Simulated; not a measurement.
# YSn2Ag2, a composed functional: a self-consistent calculation at fixed positions

Program: an electronic-structure code (development build), plane waves with its own PAW datasets. The cell is a known structure type with other elements put in, then strained and with its atoms displaced. It was generated, and needn't be a real material.

## Input

Lengths are in Å, energies in eV and positions fractional. Keys for the starting density, mixing and convergence are left out.

```yaml
crystal:
  lattice:
    - [-0.131262, 4.775729, 0.01554]
    - [4.812947, -0.131262, -0.001707]
    - [2.342987, 2.302717, -5.901911]
  atoms:
    - { symbol: "Y", position: [0.001263, 0.008665, 0.003406] }
    - { symbol: Sn, position: [0.367835, 0.386824, 0.247712] }
    - { symbol: Sn, position: [0.606512, 0.610574, 0.774554] }
    - { symbol: Ag, position: [0.780735, 0.221642, 0.530065] }
    - { symbol: Ag, position: [0.281314, 0.713001, 0.526657] }
kpoints:
  mp_grid: { grid: [3, 2, 2], shift: [0, 0, 0] }
magnetization:
  spin_polarized: false
scf:
  occupations: { method: fermi_dirac }
hamiltonian:
  pseudopotentials: { kind: paw }
  xc: { exchange: pbesol, correlation: pbesol, exx: { coeff: 0.225 } }
basis:
  ecutwfc: 420
```

## Result

The hybrid ran on the mesh above. Its free energy and density were then corrected to a 4×4×3 mesh, by adding the change that a PBEsol run showed between the two meshes.

- Free energy: -30838.7991 eV per cell, -6167.7598 eV per atom (its zero depends on the PAW datasets)
- Valence electrons: 77
- k-points at the start of the run: 8
- Spin: not polarised

Electrons near each atom are the smooth valence density's integral over a sphere (radii in Å: Y 1.40, Sn 1.40, Ag 1.40). The spheres may overlap, only waves up to 11 Å⁻¹ are summed, and the values aren't ionic charges.

| Atom | Electrons |
|---|---|
| Y 1 | 8.53 |
| Sn 2 | 12.26 |
| Sn 3 | 12.32 |
| Ag 4 | 18.06 |
| Ag 5 | 18.08 |

Long-wave Fourier components of the smooth valence density, as its integral over the cell times exp(-iG·r), in electrons:

| h k l | d, Å | Re | Im |
|---|---|---|---|
| 0 0 1 | 5.909 | -22.8 | 5.69 |
| 0 1 1 | 4.454 | -6.67 | 0.41 |
| 0 1 0 | 4.452 | -9.88 | -0.73 |
| 1 0 0 | 4.434 | -8.35 | -1.30 |
| 1 0 1 | 4.413 | -8.76 | -0.26 |
| 1 -1 0 | 3.483 | -1.48 | 12.5 |
| 1 1 1 | 3.297 | -3.55 | 4.39 |
| 0 1 2 | 3.048 | 14.5 | -1.71 |
| 1 0 -1 | 3.047 | 15.6 | 1.58 |
| 0 1 -1 | 3.046 | 15.1 | 0.72 |
| 1 0 2 | 3.028 | 15.5 | -1.10 |
| 1 -1 -1 | 3.007 | 30.4 | -5.16 |
| 1 -1 1 | 2.994 | 28.3 | -13.7 |
| 0 0 2 | 2.954 | 12.7 | -6.72 |

This state isn't known to be the ground state.
